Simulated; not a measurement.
# SnCu, PBE: a self-consistent calculation at fixed positions

Program: an electronic-structure code (development build), plane waves with its own PAW datasets. The system is an isolated atom, molecule or cluster in a periodic box.

## Input

Lengths are in Å, energies in eV and positions fractional. Keys for the starting density, mixing and convergence are left out.

```yaml
crystal:
  lattice:
    - [11.69901, 0.0, 0.0]
    - [0.0, 10.816599, 0.0]
    - [0.0, 0.0, 9.602029]
  atoms:
    - { symbol: Sn, position: [0.625597443, 0.616253913, 0.572376532], spin: 2.0 }
    - { symbol: Cu, position: [0.374402557, 0.383746087, 0.427623468], spin: 1.0 }
kpoints:
  mp_grid: { grid: [1, 1, 1], shift: [0.0, 0.0, 0.0] }
magnetization:
  spin_polarized: true
scf:
  occupations: { method: fermi_dirac }
hamiltonian:
  pseudopotentials: { kind: paw }
  xc: pbe
basis:
  ecutwfc: 420
```

## Result

- Free energy: -12643.3251 eV per cell, -6321.6626 eV per atom (its zero depends on the PAW datasets)
- Energy extrapolated to zero smearing: -12643.2168 eV per cell
- Valence electrons: 33
- k-points at the start of the run: 1
- Spin: collinear
- Total spin moment of the cell: about 1.1 μB

Electrons near each atom are the smooth valence density's integral over a sphere (radii in Å: Sn 1.40, Cu 1.40). The spheres may overlap, only waves up to 11 Å⁻¹ are summed, and the values aren't ionic charges. The spin moments are the program's own, from other spheres that don't overlap.

| Atom | Electrons | Spin moment, μB |
|---|---|---|
| Sn 1 | 11.93 | 1.10 |
| Cu 2 | 17.91 | -0.38 |

Long-wave Fourier components of the smooth valence density, as its integral over the cell times exp(-iG·r), in electrons:

| h k l | d, Å | Re | Im |
|---|---|---|---|
| 1 0 0 | 11.699 | -22.5 | -3.84 |
| 0 1 0 | 10.817 | -23.7 | -3.63 |
| 0 0 1 | 9.602 | -28.3 | -2.41 |
| 1 1 0 | 7.942 | 1.69 | 5.64 |
| 1 -1 0 | 7.942 | 30.7 | 0.33 |
| 1 0 1 | 7.422 | 9.88 | 5.37 |
| 1 0 -1 | 7.422 | 28.8 | 1.85 |
| 0 1 1 | 7.181 | 11.5 | 5.28 |
| 0 1 -1 | 7.181 | 29.2 | 1.54 |
| 1 1 1 | 6.120 | 11.5 | -5.42 |
| 1 1 -1 | 6.120 | -14.4 | -5.09 |
| 1 -1 1 | 6.120 | -25.7 | -2.85 |
| 1 -1 -1 | 6.120 | -27.2 | 2.24 |
| 2 0 0 | 5.849 | -0.13 | 5.89 |

This state isn't known to be the ground state.
